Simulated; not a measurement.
# Sb4Ti2, PBE with spin-orbit coupling: a self-consistent calculation at fixed positions

Program: an electronic-structure code (development build), plane waves with its own PAW datasets. The cell is a known structure type with other elements put in, at an estimated volume. It was generated, and needn't be a real material.

## Input

Lengths are in Å, energies in eV and positions fractional. Keys for the starting density, mixing and convergence are left out.

```yaml
crystal:
  lattice:
    - [5.931103, 0.0, 0.0]
    - [0.0, 6.644098, 0.0]
    - [0.0, 0.0, 3.253296]
  atoms:
    - { symbol: Sb, position: [0.1882, 0.6437, 0.0] }
    - { symbol: Sb, position: [0.8118, 0.3563, 0.0] }
    - { symbol: Sb, position: [0.6882, 0.8563, 0.5] }
    - { symbol: Sb, position: [0.3118, 0.1437, 0.5] }
    - { symbol: Ti, position: [0.0, 0.0, 0.0], spin: 1, spin_axis: [0.0, 0.0, 1.0] }
    - { symbol: Ti, position: [0.5, 0.5, 0.5], spin: 1, spin_axis: [0.0, 0.0, 1.0] }
kpoints:
  mp_grid: { grid: [3, 3, 6], shift: [0.0, 0.0, 0.5] }
magnetization:
  noncollinear: true
  spin_orbit: true
scf:
  occupations: { method: fermi_dirac }
hamiltonian:
  pseudopotentials: { kind: paw_fr }
  xc: pbe
basis:
  ecutwfc: 420
```

## Result

- Free energy: -30946.4813 eV per cell, -5157.7469 eV per atom (its zero depends on the PAW datasets)
- Energy extrapolated to zero smearing: -30946.3547 eV per cell
- Valence electrons: 84
- k-points at the start of the run: 12
- Spin: spinor wavefunctions
- Total spin moment of the cell: about (0.0, 0.0, 0.3) μB

Electrons near each atom are the smooth valence density's integral over a sphere (radii in Å: Sb 1.40, Ti 1.40). The spheres may overlap, only waves up to 11 Å⁻¹ are summed, and the values aren't ionic charges. The spin moments are the program's own, under a smooth weight round each atom that overlaps its neighbours', so an atom can show some of a neighbour's spin and they needn't add up to the total.

| Atom | Electrons | Spin moment (x, y, z), μB |
|---|---|---|
| Sb 1 | 13.32 | 0.00, 0.00, 0.01 |
| Sb 2 | 13.32 | 0.00, 0.00, 0.01 |
| Sb 3 | 13.32 | 0.00, 0.00, 0.01 |
| Sb 4 | 13.32 | 0.00, 0.00, 0.01 |
| Ti 5 | 11.25 | 0.00, 0.00, 0.08 |
| Ti 6 | 11.25 | 0.00, 0.00, 0.08 |

Long-wave Fourier components of the smooth valence density, as its integral over the cell times exp(-iG·r), in electrons:

| h k l | d, Å | Re | Im |
|---|---|---|---|
| 1 1 0 | 4.425 | 7.96 | 0.00 |
| 1 -1 0 | 4.425 | 7.96 | 0.00 |
| 0 2 0 | 3.322 | 6.85 | 0.00 |
| 2 0 0 | 2.966 | -10.7 | 0.00 |
| 0 1 1 | 2.922 | -7.18 | 0.00 |
| 0 1 -1 | 2.922 | -7.18 | 0.00 |
| 1 2 0 | 2.898 | -31.1 | 0.00 |
| 1 -2 0 | 2.898 | 31.1 | 0.00 |
| 1 0 1 | 2.852 | 26.9 | 0.00 |
| 1 0 -1 | 2.852 | 26.9 | 0.00 |
| 2 1 0 | 2.708 | 17.9 | 0.00 |
| 2 -1 0 | 2.708 | -17.9 | 0.00 |
| 1 1 1 | 2.621 | 22.8 | 0.00 |
| 1 1 -1 | 2.621 | 22.8 | 0.00 |

This state isn't known to be the ground state.
